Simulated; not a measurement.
# Pt3Tb3Au3, PBE: a self-consistent calculation at fixed positions

Program: an electronic-structure code (development build), plane waves with its own PAW datasets. The cell is a known structure type with other elements put in, then strained and with its atoms displaced. It was generated, and needn't be a real material.

## Input

Lengths are in Å, energies in eV and positions fractional. Keys for the starting density, mixing and convergence are left out.

```yaml
crystal:
  lattice:
    - [3.657512, 6.278664, 0.103556]
    - [-3.316607, 6.081842, 0.103246]
    - [0.000159, 0.061336, 3.682645]
  atoms:
    - { symbol: Pt, position: [0.250304, 0.744561, 0.012406], spin: 0.0 }
    - { symbol: Pt, position: [0.755415, 0.980525, 0.01811], spin: 0.0 }
    - { symbol: Pt, position: [0.019411, 0.243089, 0.004766], spin: 0.0 }
    - { symbol: Tb, position: [0.587977, 0.431885, 0.480824], spin: 6.0 }
    - { symbol: Tb, position: [0.438167, 0.99374, 0.523412], spin: 6.0 }
    - { symbol: Tb, position: [0.982057, 0.600972, 0.498097], spin: 6.0 }
    - { symbol: Au, position: [0.99804, 0.989505, 0.500528], spin: 0.0 }
    - { symbol: Au, position: [0.336263, 0.293146, 0.014176], spin: 0.0 }
    - { symbol: Au, position: [0.66645, 0.673915, 0.007224], spin: 0.0 }
kpoints:
  mp_grid: { grid: [3, 3, 5], shift: [0.5, 0.5, 0.5] }
magnetization:
  spin_polarized: true
scf:
  occupations: { method: gaussian, width: 0.1297 }
hamiltonian:
  pseudopotentials: { kind: paw }
  xc: pbe
basis:
  ecutwfc: 420
```

## Result

- Free energy: -106851.2506 eV per cell, -11872.3612 eV per atom (its zero depends on the PAW datasets)
- Energy extrapolated to zero smearing: -106851.1890 eV per cell
- Valence electrons: 168
- k-points at the start of the run: 23
- Spin: collinear
- Total spin moment of the cell: about 18.0 μB

Electrons near each atom are the smooth valence density's integral over a sphere (radii in Å: Pt 1.40, Tb 1.40, Au 1.40). The spheres may overlap, only waves up to 11 Å⁻¹ are summed, and the values aren't ionic charges. The spin moments are the program's own, from other spheres that don't overlap.

| Atom | Electrons | Spin moment, μB |
|---|---|---|
| Pt 1 | 17.18 | 0.02 |
| Pt 2 | 17.34 | 0.03 |
| Pt 3 | 17.22 | 0.03 |
| Tb 4 | 16.94 | 5.84 |
| Tb 5 | 17.19 | 5.86 |
| Tb 6 | 17.02 | 5.89 |
| Au 7 | 18.42 | 0.01 |
| Au 8 | 18.32 | 0.02 |
| Au 9 | 18.43 | 0.02 |

Long-wave Fourier components of the smooth valence density, as its integral over the cell times exp(-iG·r), in electrons:

| h k l | d, Å | Re | Im |
|---|---|---|---|
| 1 0 0 | 6.216 | 3.06 | 2.67 |
| 1 1 0 | 6.170 | -3.57 | -0.83 |
| 0 1 0 | 5.926 | 8.56 | 5.32 |
| 0 0 1 | 3.681 | 12.2 | -4.44 |
| 2 1 0 | 3.632 | 11.9 | 0.82 |
| 1 -1 0 | 3.483 | 16.1 | -2.54 |
| 1 2 0 | 3.459 | 3.31 | 10.3 |
| 1 1 1 | 3.209 | -6.48 | -4.31 |
| 1 0 1 | 3.189 | -2.51 | -4.66 |
| 0 1 1 | 3.151 | -1.61 | -0.50 |
| 1 0 -1 | 3.146 | -5.17 | -4.54 |
| 1 1 -1 | 3.116 | -10.1 | 0.85 |
| 2 0 0 | 3.108 | 14.3 | -0.98 |
| 0 1 -1 | 3.103 | -0.74 | -5.44 |

This state isn't known to be the ground state. An open f shell has many self-consistent states, and a run often ends in a higher one.
